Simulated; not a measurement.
# OH, r2SCAN: a self-consistent calculation at fixed positions

Program: an electronic-structure code (development build), plane waves with its own PAW datasets. The system is an isolated atom, molecule or cluster in a periodic box.

## Input

Lengths are in Å, energies in eV and positions fractional. Keys for the starting density, mixing and convergence are left out.

```yaml
crystal:
  lattice:
    - [9.600274, 0.0, 0.0]
    - [0.0, 9.464055, 0.0]
    - [0.0, 0.0, 9.89075]
  atoms:
    - { symbol: O, position: [0.539072116, 0.513755297, 0.467758424], spin: 1.0 }
    - { symbol: H, position: [0.460927884, 0.486244703, 0.532241576] }
kpoints:
  mp_grid: { grid: [1, 1, 1], shift: [0.0, 0.0, 0.0] }
magnetization:
  spin_polarized: true
scf:
  occupations: { method: gaussian, width: 0.0571 }
hamiltonian:
  pseudopotentials: { kind: paw }
  xc: r2scan
basis:
  ecutwfc: 500
```

## Result

- Free energy: -581.4285 eV per cell, -290.7143 eV per atom (its zero depends on the PAW datasets)
- Energy extrapolated to zero smearing: -581.4285 eV per cell
- Valence electrons: 7
- k-points at the start of the run: 1
- Spin: collinear
- Total spin moment of the cell: about 1.0 μB

Electrons near each atom are the smooth valence density's integral over a sphere (radii in Å: O 0.95, H 0.66). The spheres may overlap, only waves up to 11 Å⁻¹ are summed, and the values aren't ionic charges. The spin moments are the program's own, from other spheres that don't overlap.

| Atom | Electrons | Spin moment, μB |
|---|---|---|
| O 1 | 5.46 | 0.36 |
| H 2 | 0.93 | -0.01 |

Long-wave Fourier components of the smooth valence density, as its integral over the cell times exp(-iG·r), in electrons:

| h k l | d, Å | Re | Im |
|---|---|---|---|
| 0 0 1 | 9.891 | -6.63 | -1.10 |
| 1 0 0 | 9.600 | -6.55 | 1.33 |
| 0 1 0 | 9.464 | -6.67 | 0.47 |
| 1 0 1 | 6.889 | 6.54 | -0.23 |
| 1 0 -1 | 6.889 | 5.87 | -2.28 |
| 0 1 1 | 6.838 | 6.42 | 0.61 |
| 0 1 -1 | 6.838 | 6.23 | -1.50 |
| 1 1 0 | 6.740 | 6.12 | -1.71 |
| 1 -1 0 | 6.740 | 6.37 | -0.83 |
| 1 1 1 | 5.570 | -6.22 | 0.66 |
| 1 1 -1 | 5.570 | -5.39 | 2.57 |
| 1 -1 1 | 5.570 | -6.27 | -0.22 |
| 1 -1 -1 | 5.570 | -5.81 | 1.78 |
| 0 0 2 | 4.945 | 5.64 | 1.95 |

This state isn't known to be the ground state.
